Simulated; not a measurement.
# La2Ni2Mg4, PBE +U: a self-consistent calculation at fixed positions

Program: an electronic-structure code (development build), plane waves with its own PAW datasets. The cell is strained, with displaced atoms. It was generated, and needn't be a real material.

## Input

Lengths are in Å, energies in eV and positions fractional. Keys for the starting density, mixing and convergence are left out.

```yaml
crystal:
  lattice:
    - [4.269936, 0.038399, 0.042129]
    - [2.088167, -5.231676, 0.259286]
    - [-0.083328, 0.386593, -8.51246]
  atoms:
    - { symbol: La, position: [0.48472, 0.082912, 0.736753] }
    - { symbol: La, position: [0.563487, 0.873176, 0.241853] }
    - { symbol: Ni, position: [0.736096, 0.5621, 0.762804], spin: 2.0 }
    - { symbol: Ni, position: [0.301483, 0.412264, 0.301586], spin: 2.0 }
    - { symbol: Mg, position: [0.124506, 0.675374, 0.947339] }
    - { symbol: Mg, position: [0.862596, 0.349248, 0.450095] }
    - { symbol: Mg, position: [0.85766, 0.281872, 0.047929] }
    - { symbol: Mg, position: [0.0904, 0.669342, 0.52508] }
kpoints:
  mp_grid: { grid: [5, 4, 2], shift: [0.0, 0.5, 0.0] }
magnetization:
  spin_polarized: true
scf:
  occupations: { method: methfessel_paxton, width: 0.0219 }
hamiltonian:
  pseudopotentials: { kind: paw }
  xc: pbe
  hubbard:
    sites: [{ species: Ni, l: d, u_eff: 4.68 }]
    projectors: all-electron-ortho-atomic
basis:
  ecutwfc: 420
```

## Result

- Free energy: -31871.4503 eV per cell, -3983.9313 eV per atom (its zero depends on the PAW datasets)
- Energy extrapolated to zero smearing: -31871.4503 eV per cell
- Valence electrons: 98
- k-points at the start of the run: 20
- Spin: collinear
- Total spin moment of the cell: about 0.2 μB

Electrons near each atom are the smooth valence density's integral over a sphere (radii in Å: La 1.40, Ni 1.38, Mg 1.40). The spheres may overlap, only waves up to 11 Å⁻¹ are summed, and the values aren't ionic charges. The spin moments are the program's own, from other spheres that don't overlap.

| Atom | Electrons | Spin moment, μB |
|---|---|---|
| La 1 | 8.19 | 0.02 |
| La 2 | 8.18 | 0.01 |
| Ni 3 | 17.54 | 0.01 |
| Ni 4 | 17.66 | 0.01 |
| Mg 5 | 8.97 | 0.00 |
| Mg 6 | 9.14 | 0.00 |
| Mg 7 | 8.89 | 0.00 |
| Mg 8 | 9.18 | 0.00 |

Long-wave Fourier components of the smooth valence density, as its integral over the cell times exp(-iG·r), in electrons:

| h k l | d, Å | Re | Im |
|---|---|---|---|
| 0 0 1 | 8.485 | -4.82 | -0.34 |
| 0 1 0 | 5.234 | -32.3 | -0.91 |
| 0 1 -1 | 4.647 | 20.3 | 2.74 |
| 0 1 1 | 4.284 | -7.68 | 1.51 |
| 0 0 2 | 4.242 | -12.9 | 13.0 |
| 1 0 0 | 3.980 | 5.15 | 4.83 |
| 1 1 0 | 3.926 | -8.76 | 2.15 |
| 1 1 -1 | 3.638 | -10.4 | -2.90 |
| 1 0 1 | 3.624 | -19.5 | 7.61 |
| 1 0 -1 | 3.582 | 19.7 | 2.32 |
| 1 1 1 | 3.493 | 21.5 | -7.52 |
| 0 1 -2 | 3.453 | 3.67 | 13.5 |
| 0 1 2 | 3.158 | 6.15 | -12.7 |
| 1 1 -2 | 2.961 | 27.5 | 6.12 |

This state isn't known to be the ground state.
